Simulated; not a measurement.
# RuS4Mo2, PBEsol +U: a self-consistent calculation at fixed positions

Program: an electronic-structure code (development build), plane waves with its own PAW datasets. The cell is a known structure type with other elements put in, then strained and with its atoms displaced. It was generated, and needn't be a real material.

## Input

Lengths are in Å, energies in eV and positions fractional. Keys for the starting density, mixing and convergence are left out.

```yaml
crystal:
  lattice:
    - [0.013795, 3.300303, 0.005123]
    - [3.732604, -1.626528, 5.209787]
    - [2.847821, 0.003931, -5.185449]
  atoms:
    - { symbol: Ru, position: [0.997319, 0.009018, 0.00429], spin: 2, spin_axis: [-0.21619, 0.78008, 0.58715] }
    - { symbol: S, position: [0.383477, 0.727144, 0.035748] }
    - { symbol: S, position: [0.648132, 0.269213, 0.957059] }
    - { symbol: S, position: [0.077478, 0.201223, 0.435299] }
    - { symbol: S, position: [0.865881, 0.766037, 0.550276] }
    - { symbol: Mo, position: [0.251564, 0.513815, 0.32666], spin: 2, spin_axis: [-0.28409, 0.00203, 0.9588] }
    - { symbol: Mo, position: [0.770417, 0.477557, 0.685948], spin: 2, spin_axis: [0.84041, 0.44797, 0.305] }
kpoints:
  mp_grid: { grid: [6, 3, 4], shift: [0.5, 0.0, 0.0] }
magnetization:
  noncollinear: true
  spin_orbit: false
scf:
  occupations: { method: fermi_dirac }
hamiltonian:
  pseudopotentials: { kind: paw }
  xc: pbesol
  hubbard:
    projectors: all-electron-ortho-atomic
    sites: [{ species: Ru, l: d, u_eff: 1.48 }]
basis:
  ecutwfc: 420
```

## Result

- Free energy: -19154.1212 eV per cell, -2736.3030 eV per atom (its zero depends on the PAW datasets)
- Energy extrapolated to zero smearing: -19154.0613 eV per cell
- Valence electrons: 68
- k-points at the start of the run: 72
- Spin: spinor wavefunctions, with every site's spin moment under 0.01 μB

Electrons near each atom are the smooth valence density's integral over a sphere (radii in Å: Ru 1.40, S 1.32, Mo 1.40). The spheres may overlap, only waves up to 11 Å⁻¹ are summed, and the values aren't ionic charges.

| Atom | Electrons |
|---|---|
| Ru 1 | 15.32 |
| S 2 | 5.42 |
| S 3 | 5.47 |
| S 4 | 5.69 |
| S 5 | 5.77 |
| Mo 6 | 13.00 |
| Mo 7 | 12.96 |

Eigenvalues of the Hubbard occupation matrices (spin and orbital together):

- Ru 1 4d: 0.48 0.48 0.56 0.56 0.80 0.80 0.92 0.92 0.93 0.93

Long-wave Fourier components of the smooth valence density, as its integral over the cell times exp(-iG·r), in electrons:

| h k l | d, Å | Re | Im |
|---|---|---|---|
| 0 1 0 | 5.787 | -8.75 | -1.23 |
| 0 0 1 | 5.337 | 4.01 | -0.16 |
| 0 1 -1 | 5.197 | 18.7 | 0.21 |
| 0 1 1 | 3.280 | 16.9 | -1.44 |
| 0 2 -1 | 3.184 | 7.27 | -0.32 |
| 1 0 0 | 3.181 | 11.7 | 1.27 |
| 1 -1 0 | 3.166 | 7.93 | 1.74 |
| 0 1 -2 | 2.956 | 14.7 | 1.21 |
| 0 2 0 | 2.893 | 14.7 | -1.36 |
| 1 -1 1 | 2.883 | 19.0 | -1.57 |
| 1 0 -1 | 2.881 | 17.5 | -0.01 |
| 0 0 2 | 2.668 | 6.89 | 0.63 |
| 1 0 1 | 2.605 | -10.5 | 0.68 |
| 0 2 -2 | 2.599 | -8.15 | -2.23 |

This state isn't known to be the ground state.
